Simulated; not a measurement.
# O2Nd2Cl2, r2SCAN +U: a self-consistent calculation at fixed positions

Program: an electronic-structure code (development build), plane waves with its own PAW datasets. The cell is a known structure type with other elements put in, at an estimated volume. It was generated, and needn't be a real material.

## Input

Lengths are in Å, energies in eV and positions fractional. Keys for the starting density, mixing and convergence are left out.

```yaml
crystal:
  lattice:
    - [2.180664, 3.77701, 0.0]
    - [-2.180664, 3.77701, 0.0]
    - [0.0, -2.518007, 7.223798]
  atoms:
    - { symbol: O, position: [0.1218, 0.1218, 0.3654] }
    - { symbol: O, position: [0.8782, 0.8782, 0.6346] }
    - { symbol: Nd, position: [0.2424, 0.2424, 0.7272] }
    - { symbol: Nd, position: [0.7576, 0.7576, 0.2728] }
    - { symbol: Cl, position: [0.3701, 0.3701, 0.1103] }
    - { symbol: Cl, position: [0.6299, 0.6299, 0.8897] }
kpoints:
  mp_grid: { grid: [5, 5, 3], shift: [0.0, 0.0, 0.0] }
magnetization:
  spin_polarized: false
scf:
  occupations: { method: fermi_dirac }
hamiltonian:
  pseudopotentials: { kind: paw }
  xc: r2scan
  hubbard:
    projectors: all-electron-ortho-atomic
    sites: [{ species: Nd, l: f, u: 5.59, j: 0.96 }]
basis:
  ecutwfc: 500
```

## Result

- Free energy: -17996.5323 eV per cell, -2999.4220 eV per atom (its zero depends on the PAW datasets)
- Energy extrapolated to zero smearing: -17996.4095 eV per cell
- Valence electrons: 54
- k-points at the start of the run: 38 (the crystal's symmetry wasn't imposed)
- Spin: not polarised

Electrons near each atom are the smooth valence density's integral over a sphere (radii in Å: O 0.95, Nd 1.40, Cl 1.28). The spheres may overlap, only waves up to 11 Å⁻¹ are summed, and the values aren't ionic charges.

| Atom | Electrons |
|---|---|
| O 1 | 5.58 |
| O 2 | 5.58 |
| Nd 3 | 11.35 |
| Nd 4 | 11.35 |
| Cl 5 | 6.41 |
| Cl 6 | 6.41 |

Eigenvalues of the Hubbard occupation matrices (for one spin):

- Nd 3 4f: 0.01 0.01 0.01 0.01 0.04 0.54 1.00
- Nd 4 4f: 0.01 0.01 0.01 0.01 0.04 0.54 1.00

Long-wave Fourier components of the smooth valence density, as the integral over the cell of the density times exp(-iG·r), in electrons:

| h k l | d, Å | Re | Im |
|---|---|---|---|
| 0 0 1 | 7.224 | -1.59 | 0.00 |
| 0 1 0 | 3.721 | 2.06 | 0.00 |
| 1 0 0 | 3.721 | 2.07 | 0.00 |
| 1 1 -1 | 3.721 | 2.06 | 0.00 |
| 0 0 2 | 3.612 | -14.9 | 0.00 |
| 0 1 -1 | 3.567 | -15.8 | 0.00 |
| 1 0 -1 | 3.567 | -15.8 | 0.00 |
| 1 1 0 | 3.567 | -15.8 | 0.00 |
| 0 1 1 | 3.098 | -3.43 | 0.00 |
| 1 0 1 | 3.098 | -3.44 | 0.00 |
| 1 1 -2 | 3.098 | -3.45 | 0.00 |
| 0 1 -2 | 2.848 | -0.10 | 0.00 |
| 1 0 -2 | 2.848 | -0.12 | 0.00 |
| 1 1 1 | 2.848 | -0.11 | 0.00 |

This state isn't known to be the ground state. Spin polarisation was switched off, and a magnetic state may lie much lower.
